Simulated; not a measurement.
# Cl2O8Sb2Mo4, r2SCAN: a self-consistent calculation at fixed positions

Program: an electronic-structure code (development build), plane waves with its own PAW datasets. The cell is a known structure type with other elements put in, then strained and with its atoms displaced. It was generated, and needn't be a real material.

## Input

Lengths are in Å, energies in eV and positions fractional. Keys for the starting density, mixing and convergence are left out.

```yaml
crystal:
  lattice:
    - [7.207181, -0.08714, 0.071647]
    - [-0.083505, 6.77677, -0.003368]
    - [-0.049633, -0.001298, 5.36549]
  atoms:
    - { symbol: Cl, position: [0.241685, 0.25399, 0.841731] }
    - { symbol: Cl, position: [0.756275, 0.737894, 0.159802] }
    - { symbol: O, position: [0.439629, 0.754812, 0.680798] }
    - { symbol: O, position: [0.550429, 0.244367, 0.331598] }
    - { symbol: Sb, position: [0.236333, 0.751002, 0.494723] }
    - { symbol: Sb, position: [0.758301, 0.260093, 0.498844] }
    - { symbol: O, position: [0.072356, 0.763875, 0.75654] }
    - { symbol: O, position: [0.937182, 0.25347, 0.213115] }
    - { symbol: O, position: [0.191421, 0.544469, 0.323936] }
    - { symbol: O, position: [0.795589, 0.036722, 0.693134] }
    - { symbol: O, position: [0.808028, 0.450137, 0.693802] }
    - { symbol: O, position: [0.194007, 0.954218, 0.294463] }
    - { symbol: Mo, position: [0.993687, 0.985365, 0.008933] }
    - { symbol: Mo, position: [0.996384, 0.502937, 0.992595] }
    - { symbol: Mo, position: [0.27598, 0.24912, 0.34067] }
    - { symbol: Mo, position: [0.732521, 0.745237, 0.647009] }
kpoints:
  mp_grid: { grid: [3, 3, 4], shift: [0.5, 0.5, 0.0] }
magnetization:
  spin_polarized: false
scf:
  occupations: { method: fermi_dirac }
  lower_state_search: "off"
hamiltonian:
  pseudopotentials: { kind: paw }
  xc: r2scan
basis:
  ecutwfc: 500
```

## Result

- Free energy: -39571.3118 eV per cell, -2473.2070 eV per atom (its zero depends on the PAW datasets)
- Energy extrapolated to zero smearing: -39571.0679 eV per cell
- Valence electrons: 148
- k-points at the start of the run: 19
- Spin: not polarised

Electrons near each atom are the smooth valence density's integral over a sphere (radii in Å: Cl 1.28, O 0.95, Sb 1.40, Mo 1.40). The spheres may overlap, only waves up to 11 Å⁻¹ are summed, and the values aren't ionic charges.

| Atom | Electrons |
|---|---|
| Cl 1 | 6.27 |
| Cl 2 | 6.32 |
| O 3 | 5.80 |
| O 4 | 5.88 |
| Sb 5 | 15.14 |
| Sb 6 | 14.81 |
| O 7 | 5.85 |
| O 8 | 5.76 |
| O 9 | 5.96 |
| O 10 | 5.82 |
| O 11 | 5.99 |
| O 12 | 5.91 |
| Mo 13 | 12.60 |
| Mo 14 | 12.59 |
| Mo 15 | 12.63 |
| Mo 16 | 12.58 |

Long-wave Fourier components of the smooth valence density, as its integral over the cell times exp(-iG·r), in electrons:

| h k l | d, Å | Re | Im |
|---|---|---|---|
| 1 0 0 | 7.206 | 31.1 | 0.40 |
| 0 1 0 | 6.775 | -0.82 | 1.46 |
| 0 0 1 | 5.366 | -19.6 | -0.63 |
| 1 -1 0 | 4.997 | -5.21 | -3.50 |
| 1 1 0 | 4.877 | 4.14 | 0.90 |
| 1 0 1 | 4.305 | 4.55 | 0.37 |
| 1 0 -1 | 4.302 | 43.0 | 0.33 |
| 0 1 -1 | 4.208 | 23.1 | 0.51 |
| 0 1 1 | 4.205 | -21.0 | -0.98 |
| 1 -1 1 | 3.659 | 13.4 | -0.44 |
| 1 -1 -1 | 3.655 | 21.8 | 2.14 |
| 1 1 1 | 3.609 | -13.2 | -0.95 |
| 1 1 -1 | 3.609 | -19.7 | -0.57 |
| 2 0 0 | 3.603 | -28.7 | 0.89 |

This state isn't known to be the ground state.
